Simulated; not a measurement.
# Li2S2O6F2, r2SCAN: a self-consistent calculation at fixed positions

Program: an electronic-structure code (development build), plane waves with its own PAW datasets. The cell matches entry 2106468 of the Crystallography Open Database, at 1.015 times its volume per atom.

## Input

Lengths are in Å, energies in eV and positions fractional. Keys for the starting density, mixing and convergence are left out.

```yaml
crystal:
  lattice:
    - [4.291044, 3.828777, 0.0]
    - [4.291044, -3.828777, 0.0]
    - [0.0, 0.0, -5.004543]
  atoms:
    - { symbol: Li, position: [0.1947, 0.8053, 0.0] }
    - { symbol: Li, position: [0.8053, 0.1947, 0.0] }
    - { symbol: S, position: [0.2913, 0.2913, 0.7285] }
    - { symbol: S, position: [0.7087, 0.7087, 0.2715] }
    - { symbol: O, position: [0.5323, 0.2129, 0.7792] }
    - { symbol: O, position: [0.7871, 0.4677, 0.2208] }
    - { symbol: O, position: [0.4677, 0.7871, 0.2208] }
    - { symbol: O, position: [0.2129, 0.5323, 0.7792] }
    - { symbol: F, position: [0.2744, 0.2744, 0.4173] }
    - { symbol: F, position: [0.7256, 0.7256, 0.5827] }
    - { symbol: O, position: [0.131, 0.131, 0.8278] }
    - { symbol: O, position: [0.869, 0.869, 0.1722] }
kpoints:
  mp_grid: { grid: [3, 3, 4], shift: [0.5, 0.5, 0.0] }
magnetization:
  spin_polarized: false
scf:
  occupations: { method: cold, width: 0.0267 }
  lower_state_search: "off"
hamiltonian:
  pseudopotentials: { kind: paw }
  xc: r2scan
basis:
  ecutwfc: 500
```

## Result

- Free energy: -7254.5372 eV per cell, -604.5448 eV per atom (its zero depends on the PAW datasets)
- Energy extrapolated to zero smearing: -7254.5372 eV per cell
- Valence electrons: 68
- k-points at the start of the run: 14
- Spin: not polarised

Electrons near each atom are the smooth valence density's integral over a sphere (radii in Å: Li 1.40, S 1.32, O 0.95, F 0.96). The spheres may overlap, only waves up to 11 Å⁻¹ are summed, and the values aren't ionic charges.

| Atom | Electrons |
|---|---|
| Li 1 | 3.33 |
| Li 2 | 3.33 |
| S 3 | 10.33 |
| S 4 | 10.33 |
| O 5 | 6.02 |
| O 6 | 6.02 |
| O 7 | 6.02 |
| O 8 | 6.02 |
| F 9 | 6.85 |
| F 10 | 6.85 |
| O 11 | 5.99 |
| O 12 | 5.99 |

Long-wave Fourier components of the smooth valence density, as its integral over the cell times exp(-iG·r), in electrons:

| h k l | d, Å | Re | Im |
|---|---|---|---|
| 0 1 0 | 5.714 | -3.37 | 0.00 |
| 1 0 0 | 5.714 | -3.37 | 0.00 |
| 0 0 1 | 5.005 | 1.61 | 0.00 |
| 1 1 0 | 4.291 | -14.9 | 0.00 |
| 1 -1 0 | 3.829 | 16.5 | 0.00 |
| 0 1 1 | 3.765 | 19.2 | 0.00 |
| 0 1 -1 | 3.765 | -9.20 | 0.00 |
| 1 0 1 | 3.765 | 19.2 | 0.00 |
| 1 0 -1 | 3.765 | -9.20 | 0.00 |
| 1 1 1 | 3.257 | 2.11 | 0.00 |
| 1 1 -1 | 3.257 | 24.2 | 0.00 |
| 1 -1 1 | 3.041 | -9.98 | 0.00 |
| 1 -1 -1 | 3.041 | -9.98 | 0.00 |
| 0 2 0 | 2.857 | -16.6 | 0.00 |

This state isn't known to be the ground state.
